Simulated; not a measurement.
# NaBiK2Cl5, a composed functional: a self-consistent calculation at fixed positions

Program: an electronic-structure code (development build), plane waves with its own PAW datasets. The cell is a crystal's, with a point defect. It was generated, and needn't be a real material.

## Input

Lengths are in Å, energies in eV and positions fractional. Keys for the starting density, mixing and convergence are left out.

```yaml
crystal:
  lattice:
    - [0.001527, 5.398015, 5.823989]
    - [5.358683, 0.226878, 5.598637]
    - [5.548665, 5.362646, 0.036896]
  atoms:
    - { symbol: Na, position: [0.993151, 0.002131, 0.976841] }
    - { symbol: Bi, position: [0.508959, 0.513809, 0.466334] }
    - { symbol: K, position: [0.283458, 0.22122, 0.244912] }
    - { symbol: K, position: [0.742428, 0.765558, 0.767606] }
    - { symbol: Cl, position: [0.741722, 0.261728, 0.227673] }
    - { symbol: Cl, position: [0.264564, 0.749024, 0.266046] }
    - { symbol: Cl, position: [0.271793, 0.748091, 0.756704] }
    - { symbol: Cl, position: [0.757258, 0.244131, 0.725682] }
    - { symbol: Cl, position: [0.297806, 0.245895, 0.712281] }
kpoints:
  mp_grid: { grid: [2, 2, 2], shift: [0, 0, 0] }
magnetization:
  spin_polarized: false
scf:
  occupations: { method: cold, width: 0.0504 }
hamiltonian:
  pseudopotentials: { kind: paw }
  xc:
    exchange: hjs_pbesol
    correlation: pbesol
    exx: { coeff: 0.288, omega: 0.243 }
basis:
  ecutwfc: 420
```

## Result

The hybrid ran on the mesh above. Its free energy and density were then corrected to a 3×3×3 mesh, by adding the change that a PBEsol run showed between the two meshes.

- Free energy: -22171.3709 eV per cell, -2463.4857 eV per atom (its zero depends on the PAW datasets)
- Valence electrons: 77
- k-points at the start of the run: 8
- Spin: not polarised

Electrons near each atom are the smooth valence density's integral over a sphere (radii in Å: Na 1.40, Bi 1.40, K 1.40, Cl 1.28). The spheres may overlap, only waves up to 11 Å⁻¹ are summed, and the values aren't ionic charges.

| Atom | Electrons |
|---|---|
| Na 1 | 8.27 |
| Bi 2 | 12.73 |
| K 3 | 7.76 |
| K 4 | 7.76 |
| Cl 5 | 6.22 |
| Cl 6 | 6.32 |
| Cl 7 | 6.20 |
| Cl 8 | 6.25 |
| Cl 9 | 6.20 |

Long-wave Fourier components of the smooth valence density, as its integral over the cell times exp(-iG·r), in electrons:

| h k l | d, Å | Re | Im |
|---|---|---|---|
| 1 1 1 | 6.415 | -6.27 | -5.39 |
| 1 0 0 | 6.395 | -9.66 | -4.58 |
| 0 0 1 | 6.350 | -5.04 | 4.68 |
| 0 1 0 | 6.061 | -2.34 | -5.06 |
| 1 1 0 | 5.685 | 23.3 | -0.84 |
| 0 1 1 | 5.448 | 11.1 | 4.37 |
| 1 0 1 | 5.260 | 11.0 | 5.16 |
| 1 0 -1 | 4.004 | 24.6 | -1.52 |
| 2 1 1 | 3.958 | 24.4 | 1.47 |
| 1 2 1 | 3.866 | 23.7 | 1.03 |
| 1 1 2 | 3.856 | 14.5 | 4.25 |
| 0 1 -1 | 3.770 | 23.4 | -2.81 |
| 1 -1 0 | 3.716 | 14.2 | -1.22 |
| 2 1 0 | 3.459 | 0.27 | 5.92 |

This state isn't known to be the ground state.
